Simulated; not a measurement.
# Ge4Ca2Cr4, r2SCAN: a self-consistent calculation at fixed positions

Program: an electronic-structure code (development build), plane waves with its own PAW datasets. The cell is a known structure type with other elements put in, at an estimated volume. It was generated, and needn't be a real material.

## Input

Lengths are in Å, energies in eV and positions fractional. Keys for the starting density, mixing and convergence are left out.

```yaml
crystal:
  lattice:
    - [4.188226, 0.0, 0.0]
    - [0.0, 4.188226, 0.0]
    - [0.0, 0.0, 10.335125]
  atoms:
    - { symbol: Ge, position: [0.25, 0.25, 0.368] }
    - { symbol: Ge, position: [0.75, 0.75, 0.632] }
    - { symbol: Ca, position: [0.25, 0.25, 0.749] }
    - { symbol: Ca, position: [0.75, 0.75, 0.251] }
    - { symbol: Cr, position: [0.25, 0.25, 0.108] }
    - { symbol: Cr, position: [0.75, 0.75, 0.892] }
    - { symbol: Ge, position: [0.75, 0.25, 0.0] }
    - { symbol: Ge, position: [0.25, 0.75, 0.0] }
    - { symbol: Cr, position: [0.75, 0.25, 0.5] }
    - { symbol: Cr, position: [0.25, 0.75, 0.5] }
kpoints:
  mp_grid: { grid: [4, 4, 2], shift: [0.5, 0.5, 0.0] }
magnetization:
  spin_polarized: false
scf:
  occupations: { method: fermi_dirac, width: 0.0634 }
  lower_state_search: "off"
hamiltonian:
  pseudopotentials: { kind: paw }
  xc: r2scan
basis:
  ecutwfc: 500
```

## Result

- Free energy: -34382.0227 eV per cell, -3438.2023 eV per atom (its zero depends on the PAW datasets)
- Energy extrapolated to zero smearing: -34381.8728 eV per cell
- Valence electrons: 132
- k-points at the start of the run: 6
- Spin: not polarised

Electrons near each atom are the smooth valence density's integral over a sphere (radii in Å: Ge 1.40, Ca 1.40, Cr 1.40). The spheres may overlap, only waves up to 11 Å⁻¹ are summed, and the values aren't ionic charges.

| Atom | Electrons |
|---|---|
| Ge 1 | 13.30 |
| Ge 2 | 13.30 |
| Ca 3 | 8.41 |
| Ca 4 | 8.41 |
| Cr 5 | 13.62 |
| Cr 6 | 13.62 |
| Ge 7 | 13.49 |
| Ge 8 | 13.49 |
| Cr 9 | 13.39 |
| Cr 10 | 13.39 |

Long-wave Fourier components of the smooth valence density, as its integral over the cell times exp(-iG·r), in electrons:

| h k l | d, Å | Re | Im |
|---|---|---|---|
| 0 0 1 | 10.335 | 2.63 | 0.00 |
| 0 0 2 | 5.168 | 35.6 | 0.00 |
| 0 1 1 | 3.882 | -16.5 | 0.00 |
| 0 1 -1 | 3.882 | 16.5 | 0.00 |
| 1 0 1 | 3.882 | -16.5 | 0.00 |
| 1 0 -1 | 3.882 | 16.5 | 0.00 |
| 0 0 3 | 3.445 | 8.29 | 0.00 |
| 0 1 2 | 3.254 | 0.71 | 0.00 |
| 0 1 -2 | 3.254 | -0.71 | 0.00 |
| 1 0 2 | 3.254 | 0.71 | 0.00 |
| 1 0 -2 | 3.254 | -0.71 | 0.00 |
| 1 1 0 | 2.962 | -11.0 | 0.00 |
| 1 -1 0 | 2.962 | 11.0 | 0.00 |
| 1 1 1 | 2.847 | -0.52 | 0.00 |

This state isn't known to be the ground state.
